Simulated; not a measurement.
# Cr2F8Sr2, revPBE: a self-consistent calculation at fixed positions

Program: an electronic-structure code (development build), plane waves with its own PAW datasets. The cell is strained, with displaced atoms. It was generated, and needn't be a real material.

## Input

Lengths are in Å, energies in eV and positions fractional. Keys for the starting density, mixing and convergence are left out.

```yaml
crystal:
  lattice:
    - [0.14098, 5.828633, -0.028809]
    - [5.806233, 0.14098, -0.022884]
    - [2.995632, 3.012534, -5.606002]
  atoms:
    - { symbol: Cr, position: [0.983152, 0.997668, 0.012474] }
    - { symbol: Cr, position: [0.498455, 0.534204, 0.016011] }
    - { symbol: F, position: [0.436104, 0.421628, 0.769873] }
    - { symbol: F, position: [0.524562, 0.206688, 0.259217] }
    - { symbol: F, position: [0.835592, 0.810184, 0.748613] }
    - { symbol: F, position: [0.196275, 0.58907, 0.219431] }
    - { symbol: F, position: [0.937085, 0.273654, 0.770174] }
    - { symbol: F, position: [0.075706, 0.083211, 0.225914] }
    - { symbol: F, position: [0.304493, 0.946365, 0.738043] }
    - { symbol: F, position: [0.704844, 0.727696, 0.240312] }
    - { symbol: Sr, position: [0.729491, 0.249575, 0.512747] }
    - { symbol: Sr, position: [0.267129, 0.777286, 0.485196] }
kpoints:
  mp_grid: { grid: [4, 4, 3], shift: [0.0, 0.5, 0.0] }
magnetization:
  spin_polarized: false
scf:
  occupations: { method: fermi_dirac }
  lower_state_search: "off"
hamiltonian:
  pseudopotentials: { kind: paw }
  xc: revpbe
basis:
  ecutwfc: 420
```

## Result

- Free energy: -20346.8418 eV per cell, -1695.5701 eV per atom (its zero depends on the PAW datasets)
- Energy extrapolated to zero smearing: -20346.6478 eV per cell
- Valence electrons: 104
- k-points at the start of the run: 24
- Spin: not polarised

Electrons near each atom are the smooth valence density's integral over a sphere (radii in Å: Cr 1.40, F 0.96, Sr 1.40). The spheres may overlap, only waves up to 11 Å⁻¹ are summed, and the values aren't ionic charges.

| Atom | Electrons |
|---|---|
| Cr 1 | 13.62 |
| Cr 2 | 13.41 |
| F 3 | 6.69 |
| F 4 | 6.73 |
| F 5 | 6.72 |
| F 6 | 6.75 |
| F 7 | 6.73 |
| F 8 | 6.71 |
| F 9 | 6.71 |
| F 10 | 6.77 |
| Sr 11 | 7.99 |
| Sr 12 | 8.03 |

Long-wave Fourier components of the smooth valence density, as its integral over the cell times exp(-iG·r), in electrons:

| h k l | d, Å | Re | Im |
|---|---|---|---|
| 0 0 1 | 5.580 | 12.6 | -2.06 |
| 1 0 1 | 5.183 | 1.02 | 2.06 |
| 0 1 1 | 5.163 | 0.39 | 3.23 |
| 1 0 0 | 5.142 | -0.93 | -1.42 |
| 0 1 0 | 5.131 | 4.37 | 1.60 |
| 1 1 1 | 4.213 | 17.0 | 1.43 |
| 1 -1 0 | 4.014 | 19.3 | 0.52 |
| 1 1 2 | 3.382 | 29.3 | -6.27 |
| 1 1 0 | 3.342 | 29.8 | 0.26 |
| 1 -1 1 | 3.261 | 31.1 | 4.61 |
| 1 -1 -1 | 3.256 | 29.7 | 7.42 |
| 1 0 2 | 3.149 | -2.64 | 0.60 |
| 0 1 2 | 3.142 | 1.21 | 1.64 |
| 1 0 -1 | 3.121 | 4.36 | -1.39 |

This state isn't known to be the ground state.
